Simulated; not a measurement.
# O8B4Li4, r2SCAN: a self-consistent calculation at fixed positions

Program: an electronic-structure code (development build), plane waves with its own PAW datasets. The cell is strained, with displaced atoms. It was generated, and needn't be a real material.

## Input

Lengths are in Å, energies in eV and positions fractional. Keys for the starting density, mixing and convergence are left out.

```yaml
crystal:
  lattice:
    - [5.923106, 0.057141, -0.011638]
    - [0.042558, 4.295947, 0.020809]
    - [-2.78925, 0.001149, 5.640344]
  atoms:
    - { symbol: O, position: [0.083969, 0.354807, 0.260358] }
    - { symbol: O, position: [0.911862, 0.856228, 0.236459] }
    - { symbol: O, position: [0.914896, 0.646453, 0.743057] }
    - { symbol: O, position: [0.088679, 0.141869, 0.763666] }
    - { symbol: B, position: [0.121206, 0.671879, 0.268719] }
    - { symbol: B, position: [0.874369, 0.170942, 0.222071] }
    - { symbol: B, position: [0.877615, 0.326173, 0.726188] }
    - { symbol: B, position: [0.124206, 0.828817, 0.777762] }
    - { symbol: O, position: [0.358102, 0.772255, 0.319301] }
    - { symbol: O, position: [0.644285, 0.27267, 0.184779] }
    - { symbol: O, position: [0.641017, 0.226346, 0.678539] }
    - { symbol: O, position: [0.352415, 0.723191, 0.814394] }
    - { symbol: Li, position: [0.430212, 0.217873, 0.341098] }
    - { symbol: Li, position: [0.563036, 0.719416, 0.15466] }
    - { symbol: Li, position: [0.568071, 0.791005, 0.65821] }
    - { symbol: Li, position: [0.434746, 0.281593, 0.846319] }
kpoints:
  mp_grid: { grid: [4, 4, 3], shift: [0.5, 0.5, 0.0] }
magnetization:
  spin_polarized: false
scf:
  occupations: { method: fermi_dirac }
  lower_state_search: "off"
hamiltonian:
  pseudopotentials: { kind: paw }
  xc: r2scan
basis:
  ecutwfc: 500
```

## Result

- Free energy: -6015.0789 eV per cell, -375.9424 eV per atom (its zero depends on the PAW datasets)
- Energy extrapolated to zero smearing: -6015.0789 eV per cell
- Valence electrons: 72
- k-points at the start of the run: 24
- Spin: not polarised

Electrons near each atom are the smooth valence density's integral over a sphere (radii in Å: O 0.95, B 1.15, Li 1.40). The spheres may overlap, only waves up to 11 Å⁻¹ are summed, and the values aren't ionic charges.

| Atom | Electrons |
|---|---|
| O 1 | 6.07 |
| O 2 | 6.10 |
| O 3 | 6.06 |
| O 4 | 6.10 |
| B 5 | 5.21 |
| B 6 | 5.37 |
| B 7 | 5.15 |
| B 8 | 5.43 |
| O 9 | 5.92 |
| O 10 | 5.95 |
| O 11 | 5.92 |
| O 12 | 5.96 |
| Li 13 | 3.78 |
| Li 14 | 3.73 |
| Li 15 | 3.79 |
| Li 16 | 3.75 |

Long-wave Fourier components of the smooth valence density, as the integral over the cell of the density times exp(-iG·r), in electrons:

| h k l | d, Å | Re | Im |
|---|---|---|---|
| 0 0 1 | 5.635 | 0.26 | -0.04 |
| 1 0 0 | 5.303 | 2.02 | -0.11 |
| 1 0 -1 | 5.180 | 0.17 | -0.11 |
| 0 1 0 | 4.295 | 0.21 | 0.03 |
| 0 1 1 | 3.432 | -1.21 | 0.23 |
| 0 1 -1 | 3.400 | -0.65 | 0.06 |
| 1 1 0 | 3.374 | 7.45 | 0.34 |
| 1 1 -1 | 3.327 | -2.45 | 0.04 |
| 1 -1 0 | 3.303 | -7.33 | 0.01 |
| 1 -1 -1 | 3.287 | -2.55 | -0.17 |
| 1 0 1 | 3.213 | 0.85 | 0.02 |
| 1 0 -2 | 3.132 | -25.1 | -0.14 |
| 2 0 -1 | 2.960 | -0.23 | 0.30 |
| 0 0 2 | 2.817 | -35.7 | 0.03 |

This state isn't known to be the ground state.
